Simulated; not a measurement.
# In2Ge2O7, a composed functional: a self-consistent calculation at fixed positions

Program: an electronic-structure code (development build), plane waves with its own PAW datasets. The cell is a known structure type with other elements put in, then strained and with its atoms displaced. It was generated, and needn't be a real material.

## Input

Lengths are in Å, energies in eV and positions fractional. Keys for the starting density, mixing and convergence are left out.

```yaml
crystal:
  lattice:
    - [3.480154, 4.515235, 0.023436]
    - [3.551966, -4.570538, 0.076851]
    - [1.049211, 0.019682, -4.608783]
  atoms:
    - { symbol: In, position: [0.311417, 0.667449, 0.004284] }
    - { symbol: In, position: [0.707791, 0.320733, 0.007627] }
    - { symbol: Ge, position: [0.25266, 0.215338, 0.571868] }
    - { symbol: Ge, position: [0.79257, 0.80499, 0.396944] }
    - { symbol: O, position: [0.014815, 0.989454, 0.491439] }
    - { symbol: O, position: [0.386964, 0.412182, 0.260153] }
    - { symbol: O, position: [0.620044, 0.573076, 0.72784] }
    - { symbol: O, position: [0.37951, 0.101468, 0.795291] }
    - { symbol: O, position: [0.912354, 0.613969, 0.210545] }
    - { symbol: O, position: [0.590016, 0.901992, 0.254404] }
    - { symbol: O, position: [0.063019, 0.393282, 0.796387] }
kpoints:
  mp_grid: { grid: [4, 3, 4], shift: [0.0, 0.5, 0.5] }
magnetization:
  spin_polarized: false
scf:
  occupations: { method: methfessel_paxton, width: 0.0117 }
  lower_state_search: "off"
hamiltonian:
  pseudopotentials: { kind: paw }
  xc: { exchange: r2scan, correlation: pbe }
basis:
  ecutwfc: 500
```

## Result

- Free energy: -23807.1447 eV per cell, -2164.2859 eV per atom (its zero depends on the PAW datasets)
- Energy extrapolated to zero smearing: -23807.1447 eV per cell
- Valence electrons: 96
- k-points at the start of the run: 24
- Spin: not polarised

Electrons near each atom are the smooth valence density's integral over a sphere (radii in Å: In 1.40, Ge 1.40, O 0.95). The spheres may overlap, only waves up to 11 Å⁻¹ are summed, and the values aren't ionic charges.

| Atom | Electrons |
|---|---|
| In 1 | 11.35 |
| In 2 | 11.44 |
| Ge 3 | 15.56 |
| Ge 4 | 15.98 |
| O 5 | 6.04 |
| O 6 | 5.91 |
| O 7 | 5.77 |
| O 8 | 5.97 |
| O 9 | 5.83 |
| O 10 | 5.89 |
| O 11 | 5.73 |

Long-wave Fourier components of the smooth valence density, as its integral over the cell times exp(-iG·r), in electrons:

| h k l | d, Å | Re | Im |
|---|---|---|---|
| 0 1 0 | 5.532 | -6.99 | -0.74 |
| 1 0 0 | 5.437 | -5.29 | -0.41 |
| 0 0 1 | 4.623 | -1.93 | -3.16 |
| 1 -1 0 | 4.542 | 17.6 | -2.82 |
| 0 1 1 | 3.865 | -0.71 | -2.20 |
| 1 0 1 | 3.864 | 4.21 | 0.30 |
| 1 1 0 | 3.439 | -13.2 | 1.97 |
| 0 1 -1 | 3.297 | -33.5 | 1.09 |
| 1 -1 1 | 3.259 | -30.1 | 0.47 |
| 1 0 -1 | 3.257 | -23.4 | 1.44 |
| 1 -1 -1 | 3.221 | -38.0 | 3.61 |
| 1 1 1 | 3.084 | 36.3 | -2.51 |
| 1 -2 0 | 2.790 | 17.5 | -1.90 |
| 0 2 0 | 2.766 | -9.99 | 2.19 |

This state isn't known to be the ground state.
